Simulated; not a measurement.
# TeBr6, r2SCAN: a self-consistent calculation at fixed positions

Program: an electronic-structure code (development build), plane waves with its own PAW datasets. The system is an isolated atom, molecule or cluster in a periodic box.

## Input

Lengths are in Å, energies in eV and positions fractional. Keys for the starting density, mixing and convergence are left out.

```yaml
crystal:
  lattice:
    - [13.827739, 0.0, 0.0]
    - [0.0, 14.052601, 0.0]
    - [0.0, 0.0, 13.617526]
  atoms:
    - { symbol: Te, position: [0.505342778, 0.49853862, 0.499966277] }
    - { symbol: Br, position: [0.510101358, 0.679550328, 0.438868469] }
    - { symbol: Br, position: [0.325660703, 0.538511708, 0.574340803] }
    - { symbol: Br, position: [0.490316697, 0.320449672, 0.562180919] }
    - { symbol: Br, position: [0.674339297, 0.464099305, 0.425206112] }
    - { symbol: Br, position: [0.577886141, 0.551721804, 0.669312087] }
    - { symbol: Br, position: [0.41846788, 0.445404876, 0.330687913] }
kpoints:
  mp_grid: { grid: [1, 1, 1], shift: [0.0, 0.0, 0.0] }
magnetization:
  spin_polarized: false
scf:
  occupations: { method: methfessel_paxton, width: 0.1606 }
  lower_state_search: "off"
hamiltonian:
  pseudopotentials: { kind: paw }
  xc: r2scan
basis:
  ecutwfc: 500
```

## Result

- Free energy: -23752.1287 eV per cell, -3393.1612 eV per atom (its zero depends on the PAW datasets)
- Energy extrapolated to zero smearing: -23752.1426 eV per cell
- Valence electrons: 58
- k-points at the start of the run: 1
- Spin: not polarised

Electrons near each atom are the smooth valence density's integral over a sphere (radii in Å: Te 1.40, Br 1.40). The spheres may overlap, only waves up to 11 Å⁻¹ are summed, and the values aren't ionic charges.

| Atom | Electrons |
|---|---|
| Te 1 | 13.78 |
| Br 2 | 5.95 |
| Br 3 | 5.94 |
| Br 4 | 5.96 |
| Br 5 | 5.98 |
| Br 6 | 5.97 |
| Br 7 | 5.95 |

Long-wave Fourier components of the smooth valence density, as its integral over the cell times exp(-iG·r), in electrons:

| h k l | d, Å | Re | Im |
|---|---|---|---|
| 0 1 0 | 14.053 | -47.0 | -0.14 |
| 1 0 0 | 13.828 | -46.7 | 0.33 |
| 0 0 1 | 13.617 | -46.3 | 0.02 |
| 1 1 0 | 9.856 | 36.7 | -0.20 |
| 1 -1 0 | 9.856 | 36.9 | -0.52 |
| 0 1 1 | 9.779 | 36.4 | 0.04 |
| 0 1 -1 | 9.779 | 37.7 | 0.09 |
| 1 0 1 | 9.703 | 37.5 | -0.47 |
| 1 0 -1 | 9.703 | 37.4 | -0.33 |
| 1 1 1 | 7.984 | -30.3 | 0.51 |
| 1 1 -1 | 7.984 | -29.3 | 0.10 |
| 1 -1 1 | 7.984 | -28.0 | 0.45 |
| 1 -1 -1 | 7.984 | -28.9 | 0.57 |
| 0 2 0 | 7.026 | 26.2 | 0.24 |

This state isn't known to be the ground state.
